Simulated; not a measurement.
# Cr2N2, PBE: a self-consistent calculation at fixed positions

Program: an electronic-structure code (development build), plane waves with its own PAW datasets. The cell is strained, with displaced atoms. It was generated, and needn't be a real material.

## Input

Lengths are in Å, energies in eV and positions fractional. Keys for the starting density, mixing and convergence are left out.

```yaml
crystal:
  lattice:
    - [-2.041639, 0.019344, 2.068766]
    - [2.102409, 0.010796, 2.129535]
    - [-0.008548, 4.21562, 0.03014]
  atoms:
    - { symbol: Cr, position: [0.933097, 0.036911, 0.042594] }
    - { symbol: Cr, position: [0.4805, 0.551556, 0.498345] }
    - { symbol: "N", position: [0.96343, 0.015171, 0.536583] }
    - { symbol: "N", position: [0.602331, 0.4889, 0.016897] }
kpoints:
  mp_grid: { grid: [6, 6, 4], shift: [0.5, 0.0, 0.5] }
magnetization:
  spin_polarized: false
scf:
  occupations: { method: fermi_dirac }
  lower_state_search: "off"
hamiltonian:
  pseudopotentials: { kind: paw }
  xc: pbe
basis:
  ecutwfc: 420
```

## Result

- Free energy: -7523.6531 eV per cell, -1880.9133 eV per atom (its zero depends on the PAW datasets)
- Energy extrapolated to zero smearing: -7523.5659 eV per cell
- Valence electrons: 38
- k-points at the start of the run: 72
- Spin: not polarised

Electrons near each atom are the smooth valence density's integral over a sphere (radii in Å: Cr 1.40, N 1.02). The spheres may overlap, only waves up to 11 Å⁻¹ are summed, and the values aren't ionic charges.

| Atom | Electrons |
|---|---|
| Cr 1 | 14.67 |
| Cr 2 | 13.96 |
| N 3 | 4.95 |
| N 4 | 5.18 |

Long-wave Fourier components of the smooth valence density, as its integral over the cell times exp(-iG·r), in electrons:

| h k l | d, Å | Re | Im |
|---|---|---|---|
| 0 0 1 | 4.215 | -0.33 | -2.59 |
| 0 1 0 | 2.992 | 0.24 | 0.28 |
| 1 0 0 | 2.906 | -0.16 | 5.44 |
| 0 1 1 | 2.448 | 9.29 | -5.40 |
| 0 1 -1 | 2.432 | 10.1 | -3.25 |
| 1 0 1 | 2.407 | 11.0 | 4.20 |
| 1 0 -1 | 2.378 | 9.13 | 6.10 |
| 0 0 2 | 2.108 | 17.2 | -4.89 |
| 1 1 0 | 2.098 | 17.7 | -1.02 |
| 1 -1 0 | 2.071 | 15.3 | 6.37 |
| 1 1 1 | 1.889 | -0.27 | -0.33 |
| 1 1 -1 | 1.868 | -0.52 | 2.53 |
| 1 -1 1 | 1.862 | -0.38 | -1.92 |
| 1 -1 -1 | 1.856 | -1.90 | 0.30 |

This state isn't known to be the ground state.
